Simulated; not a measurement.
# CaK2C2O6, a composed functional: a self-consistent calculation at fixed positions

Program: an electronic-structure code (development build), plane waves with its own PAW datasets. The cell is disordered. It was generated, and needn't be a real material.

## Input

Lengths are in Å, energies in eV and positions fractional. Keys for the starting density, mixing and convergence are left out.

```yaml
crystal:
  lattice:
    - [5.066493, 0.947202, 0.196105]
    - [1.059328, 5.81894, 0.659562]
    - [0.149472, -0.854476, 5.251284]
  atoms:
    - { symbol: Ca, position: [0.476301, 0.148931, 0.980105] }
    - { symbol: K, position: [0.875401, 0.365254, 0.301138] }
    - { symbol: K, position: [0.094774, 0.887002, 0.691198] }
    - { symbol: C, position: [0.169874, 0.58608, 0.061539] }
    - { symbol: C, position: [0.540369, 0.50022, 0.784224] }
    - { symbol: O, position: [0.553783, 0.996252, 0.54046] }
    - { symbol: O, position: [0.387044, 0.429989, 0.50619] }
    - { symbol: O, position: [0.670527, 0.74257, 0.788527] }
    - { symbol: O, position: [0.13429, 0.388268, 0.703633] }
    - { symbol: O, position: [0.896986, 0.87234, 0.147834] }
    - { symbol: O, position: [0.376897, 0.680721, 0.276916] }
kpoints:
  mp_grid: { grid: [4, 3, 4], shift: [0.5, 0.5, 0.0] }
magnetization:
  spin_polarized: false
scf:
  occupations: { method: gaussian, width: 0.0343 }
  lower_state_search: "off"
hamiltonian:
  pseudopotentials: { kind: paw }
  xc:
    exchange: { pbe: { weight: 1.0, kappa: 1.235, mu: 0.1134 } }
    correlation: pbe
basis:
  ecutwfc: 420
```

## Result

- Free energy: -8636.5826 eV per cell, -785.1439 eV per atom (its zero depends on the PAW datasets)
- Energy extrapolated to zero smearing: -8636.5812 eV per cell
- Valence electrons: 72
- k-points at the start of the run: 24
- Spin: not polarised

Electrons near each atom are the smooth valence density's integral over a sphere (radii in Å: Ca 1.40, K 1.40, C 1.06, O 0.95). The spheres may overlap, only waves up to 11 Å⁻¹ are summed, and the values aren't ionic charges.

| Atom | Electrons |
|---|---|
| Ca 1 | 8.53 |
| K 2 | 7.91 |
| K 3 | 7.96 |
| C 4 | 3.22 |
| C 5 | 3.21 |
| O 6 | 5.29 |
| O 7 | 5.34 |
| O 8 | 5.33 |
| O 9 | 5.39 |
| O 10 | 5.41 |
| O 11 | 5.36 |

Long-wave Fourier components of the smooth valence density, as its integral over the cell times exp(-iG·r), in electrons:

| h k l | d, Å | Re | Im |
|---|---|---|---|
| 0 1 0 | 5.546 | -2.99 | 3.41 |
| 0 0 1 | 5.310 | -2.01 | 5.17 |
| 1 0 0 | 4.808 | -5.93 | -3.46 |
| 1 1 0 | 4.530 | -2.25 | 9.42 |
| 0 1 -1 | 3.954 | 4.75 | -2.11 |
| 0 1 1 | 3.726 | 2.68 | 4.74 |
| 1 0 1 | 3.665 | 4.42 | -0.32 |
| 1 0 -1 | 3.471 | -3.06 | 6.01 |
| 1 1 1 | 3.451 | -5.17 | -2.72 |
| 1 1 -1 | 3.441 | -1.74 | 12.6 |
| 1 -1 0 | 3.118 | 0.56 | 3.45 |
| 1 2 0 | 2.896 | -3.66 | 14.2 |
| 1 -1 1 | 2.773 | 4.52 | 1.88 |
| 0 2 0 | 2.773 | 2.06 | 10.9 |

This state isn't known to be the ground state.
